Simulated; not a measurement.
# Cd2Mg6, r2SCAN: a self-consistent calculation at fixed positions

Program: an electronic-structure code (development build), plane waves with its own PAW datasets. The cell matches entry 4123952 of the Crystallography Open Database, at 1.016 times its volume per atom.

## Input

Lengths are in Å, energies in eV and positions fractional. Keys for the starting density, mixing and convergence are left out.

```yaml
crystal:
  lattice:
    - [6.346735, 0.0, 0.0]
    - [-3.173368, 5.496436, 0.0]
    - [0.0, 0.0, 5.101114]
  atoms:
    - { symbol: Cd, position: [0.3333, 0.6667, 0.25] }
    - { symbol: Cd, position: [0.6666, 0.3333, 0.75] }
    - { symbol: Mg, position: [0.833, 0.666, 0.25] }
    - { symbol: Mg, position: [0.167, 0.833, 0.75] }
    - { symbol: Mg, position: [0.334, 0.167, 0.25] }
    - { symbol: Mg, position: [0.167, 0.334, 0.75] }
    - { symbol: Mg, position: [0.833, 0.167, 0.25] }
    - { symbol: Mg, position: [0.666, 0.833, 0.75] }
kpoints:
  mp_grid: { grid: [4, 4, 4], shift: [0.0, 0.0, 0.5] }
magnetization:
  spin_polarized: false
scf:
  occupations: { method: fermi_dirac }
  lower_state_search: "off"
hamiltonian:
  pseudopotentials: { kind: paw }
  xc: r2scan
basis:
  ecutwfc: 500
```

## Result

- Free energy: -28095.6140 eV per cell, -3511.9517 eV per atom (its zero depends on the PAW datasets)
- Energy extrapolated to zero smearing: -28095.5958 eV per cell
- Valence electrons: 100
- k-points at the start of the run: 14
- Spin: not polarised

Electrons near each atom are the smooth valence density's integral over a sphere (radii in Å: Cd 1.40, Mg 1.40). The spheres may overlap, only waves up to 11 Å⁻¹ are summed, and the values aren't ionic charges.

| Atom | Electrons |
|---|---|
| Cd 1 | 18.79 |
| Cd 2 | 18.79 |
| Mg 3 | 8.85 |
| Mg 4 | 8.85 |
| Mg 5 | 8.85 |
| Mg 6 | 8.85 |
| Mg 7 | 8.85 |
| Mg 8 | 8.85 |

Long-wave Fourier components of the smooth valence density, as its integral over the cell times exp(-iG·r), in electrons:

| h k l | d, Å | Re | Im |
|---|---|---|---|
| 0 1 0 | 5.496 | -8.92 | 0.00 |
| 1 0 0 | 5.496 | -8.93 | -0.01 |
| 1 -1 0 | 5.496 | -8.93 | -0.01 |
| 0 1 1 | 3.739 | 13.1 | 0.00 |
| 0 1 -1 | 3.739 | -13.1 | 0.00 |
| 1 0 1 | 3.739 | -13.0 | -0.01 |
| 1 0 -1 | 3.739 | 13.0 | 0.01 |
| 1 -1 1 | 3.739 | 13.0 | 0.01 |
| 1 -1 -1 | 3.739 | -13.0 | -0.01 |
| 1 1 0 | 3.173 | 13.5 | 0.01 |
| 1 -2 0 | 3.173 | 13.5 | 0.01 |
| 2 -1 0 | 3.173 | 13.5 | 0.02 |
| 0 2 0 | 2.748 | -32.9 | 0.00 |
| 2 0 0 | 2.748 | -32.9 | -0.01 |

This state isn't known to be the ground state.
